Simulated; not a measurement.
# Dy4, r2SCAN: a self-consistent calculation at fixed positions

Program: an electronic-structure code (development build), plane waves with its own PAW datasets. The cell is a known structure type with other elements put in, at an estimated volume. It was generated, and needn't be a real material.

## Input

Lengths are in Å, energies in eV and positions fractional. Keys for the starting density, mixing and convergence are left out.

```yaml
crystal:
  lattice:
    - [4.798597, 3.596379, 0.0]
    - [4.798597, -3.596379, 0.0]
    - [-0.118413, 0.0, -9.555363]
  atoms:
    - { symbol: Dy, position: [0.5, 0.0, 0.0] }
    - { symbol: Dy, position: [0.0, 0.5, 0.5] }
    - { symbol: Dy, position: [0.5, 0.0, 0.5] }
    - { symbol: Dy, position: [0.0, 0.5, 0.0] }
kpoints:
  mp_grid: { grid: [3, 3, 2], shift: [0.0, 0.0, 0.0] }
magnetization:
  spin_polarized: false
scf:
  occupations: { method: fermi_dirac }
  lower_state_search: standard
hamiltonian:
  pseudopotentials: { kind: paw }
  xc: r2scan
basis:
  ecutwfc: 500
```

## Result

- Free energy: -42447.7409 eV per cell, -10611.9352 eV per atom (its zero depends on the PAW datasets)
- Energy extrapolated to zero smearing: -42446.9090 eV per cell
- Valence electrons: 80
- k-points at the start of the run: 8
- Spin: not polarised

Electrons near each atom are the smooth valence density's integral over a sphere (radii in Å: Dy 1.40). The spheres may overlap, only waves up to 11 Å⁻¹ are summed, and the values aren't ionic charges.

| Atom | Electrons |
|---|---|
| Dy 1 | 17.71 |
| Dy 2 | 17.71 |
| Dy 3 | 17.71 |
| Dy 4 | 17.71 |

Long-wave Fourier components of the smooth valence density, as its integral over the cell times exp(-iG·r), in electrons:

| h k l | d, Å | Re | Im |
|---|---|---|---|
| 1 1 0 | 4.798 | -64.0 | 0.00 |
| 0 0 2 | 4.778 | 63.8 | 0.00 |
| 1 -1 0 | 3.596 | -55.3 | 0.00 |
| 1 1 -2 | 3.407 | -55.3 | 0.00 |
| 1 1 2 | 3.365 | -54.9 | 0.00 |
| 0 2 0 | 2.878 | 49.2 | 0.00 |
| 2 0 0 | 2.878 | 49.2 | 0.00 |
| 1 -1 2 | 2.873 | -49.2 | 0.00 |
| 1 -1 -2 | 2.873 | -49.2 | 0.00 |
| 0 2 -2 | 2.473 | 44.0 | 0.00 |
| 2 0 -2 | 2.473 | 44.0 | 0.00 |
| 0 2 2 | 2.457 | 43.8 | 0.00 |
| 2 0 2 | 2.457 | 43.8 | 0.00 |
| 2 2 0 | 2.399 | 43.3 | 0.00 |

This state isn't known to be the ground state.
